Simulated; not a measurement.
# Zr2Sr2Sn2, a composed functional: a self-consistent calculation at fixed positions

Program: an electronic-structure code (development build), plane waves with its own PAW datasets. The cell is a known structure type with other elements put in, then strained and with its atoms displaced. It was generated, and needn't be a real material.

## Input

Lengths are in Å, energies in eV and positions fractional. Keys for the starting density, mixing and convergence are left out.

```yaml
crystal:
  lattice:
    - [4.658902, 0.002837, -0.007386]
    - [0.002837, 4.658389, 0.001957]
    - [-0.012294, 0.003258, 7.763096]
  atoms:
    - { symbol: Zr, position: [0.709704, 0.278021, 0.489822] }
    - { symbol: Zr, position: [0.269309, 0.789269, 0.534757] }
    - { symbol: Sr, position: [0.266394, 0.251313, 0.173018] }
    - { symbol: Sr, position: [0.781651, 0.761302, 0.815488] }
    - { symbol: Sn, position: [0.237996, 0.204469, 0.714593] }
    - { symbol: Sn, position: [0.749171, 0.745827, 0.290859] }
kpoints:
  mp_grid: { grid: [2, 2, 1], shift: [0, 0, 0] }
magnetization:
  spin_polarized: false
scf:
  occupations: { method: fermi_dirac }
hamiltonian:
  pseudopotentials: { kind: paw }
  xc: { exchange: pbesol, correlation: pbesol, exx: { coeff: 0.182 } }
basis:
  ecutwfc: 420
```

## Result

The hybrid ran on the mesh above. Its free energy and density were then corrected to a 4×4×3 mesh, by adding the change that a PBEsol run showed between the two meshes.

- Free energy: -27227.9205 eV per cell, -4537.9867 eV per atom (its zero depends on the PAW datasets)
- Valence electrons: 72
- k-points at the start of the run: 4
- Spin: not polarised

Electrons near each atom are the smooth valence density's integral over a sphere (radii in Å: Zr 1.40, Sr 1.40, Sn 1.40). The spheres may overlap, only waves up to 11 Å⁻¹ are summed, and the values aren't ionic charges.

| Atom | Electrons |
|---|---|
| Zr 1 | 10.14 |
| Zr 2 | 10.27 |
| Sr 3 | 8.06 |
| Sr 4 | 8.13 |
| Sn 5 | 12.74 |
| Sn 6 | 12.55 |

Long-wave Fourier components of the smooth valence density, as its integral over the cell times exp(-iG·r), in electrons:

| h k l | d, Å | Re | Im |
|---|---|---|---|
| 0 0 1 | 7.763 | -19.7 | 1.99 |
| 1 0 0 | 4.659 | -1.83 | -0.30 |
| 0 1 0 | 4.658 | 3.89 | 0.34 |
| 1 0 -1 | 4.000 | -8.02 | -3.10 |
| 0 1 1 | 3.996 | 5.16 | 3.46 |
| 0 1 -1 | 3.993 | -7.01 | -4.54 |
| 1 0 1 | 3.989 | 14.0 | 1.66 |
| 0 0 2 | 3.881 | -10.8 | -2.17 |
| 1 1 0 | 3.296 | -14.6 | -3.38 |
| 1 -1 0 | 3.292 | 15.4 | -6.71 |
| 1 1 -1 | 3.036 | -14.0 | 1.84 |
| 1 -1 -1 | 3.034 | 9.60 | 4.16 |
| 1 1 1 | 3.032 | -9.06 | 4.40 |
| 1 -1 1 | 3.028 | 13.0 | 2.36 |

This state isn't known to be the ground state.
